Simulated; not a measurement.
# IrOs, a composed functional: a self-consistent calculation at fixed positions

Program: an electronic-structure code (development build), plane waves with its own PAW datasets. The cell is a known structure type with other elements put in, at an estimated volume. It was generated, and needn't be a real material.

## Input

Lengths are in Å, energies in eV and positions fractional. Keys for the starting density, mixing and convergence are left out.

```yaml
crystal:
  lattice:
    - [1.35673008, 2.34992438, 0.0]
    - [-1.35673008, 2.34992438, 0.0]
    - [0.0, 0.0, 4.50379113]
  atoms:
    - { symbol: Ir, position: [0.0, 0.0, 0.0], spin: 1.0 }
    - { symbol: Os, position: [0.3333, 0.3334, 0.5], spin: 2.0 }
kpoints:
  mp_grid: { grid: [8, 8, 4], shift: [0, 0, 0] }
magnetization:
  spin_polarized: true
scf:
  occupations: { method: fermi_dirac }
hamiltonian:
  pseudopotentials: { kind: paw }
  xc: { preset: r2scan0, exx: 0.263 }
basis:
  ecutwfc: 500
```

## Result

- Free energy: -23337.6307 eV per cell, -11668.8153 eV per atom (its zero depends on the PAW datasets)
- Energy extrapolated to zero smearing: -23337.6228 eV per cell
- Valence electrons: 33
- k-points at the start of the run: 63
- Spin: collinear
- Total spin moment of the cell: about 0.1 μB

Electrons near each atom are the smooth valence density's integral over a sphere (radii in Å: Ir 1.40, Os 1.40). The spheres may overlap, only waves up to 11 Å⁻¹ are summed, and the values aren't ionic charges. The spin moments are the program's own, from other spheres that don't overlap.

| Atom | Electrons | Spin moment, μB |
|---|---|---|
| Ir 1 | 16.23 | 0.09 |
| Os 2 | 15.03 | -0.02 |

Long-wave Fourier components of the smooth valence density, as its integral over the cell times exp(-iG·r), in electrons:

| h k l | d, Å | Re | Im |
|---|---|---|---|
| 0 0 1 | 4.504 | 0.97 | 0.00 |
| 0 1 0 | 2.350 | 4.06 | -5.70 |
| 1 0 0 | 2.350 | 4.07 | -5.70 |
| 1 1 0 | 2.350 | 4.07 | 5.70 |
| 0 0 2 | 2.252 | 13.1 | 0.00 |
| 0 1 1 | 2.083 | 8.77 | 4.68 |
| 0 1 -1 | 2.083 | 8.77 | 4.68 |
| 1 0 1 | 2.083 | 8.77 | 4.68 |
| 1 0 -1 | 2.083 | 8.77 | 4.68 |
| 1 1 1 | 2.083 | 8.77 | -4.68 |
| 1 1 -1 | 2.083 | 8.77 | -4.68 |
| 0 1 2 | 1.626 | 1.98 | -2.78 |
| 0 1 -2 | 1.626 | 1.98 | -2.78 |
| 1 0 2 | 1.626 | 1.99 | -2.78 |

This state isn't known to be the ground state.
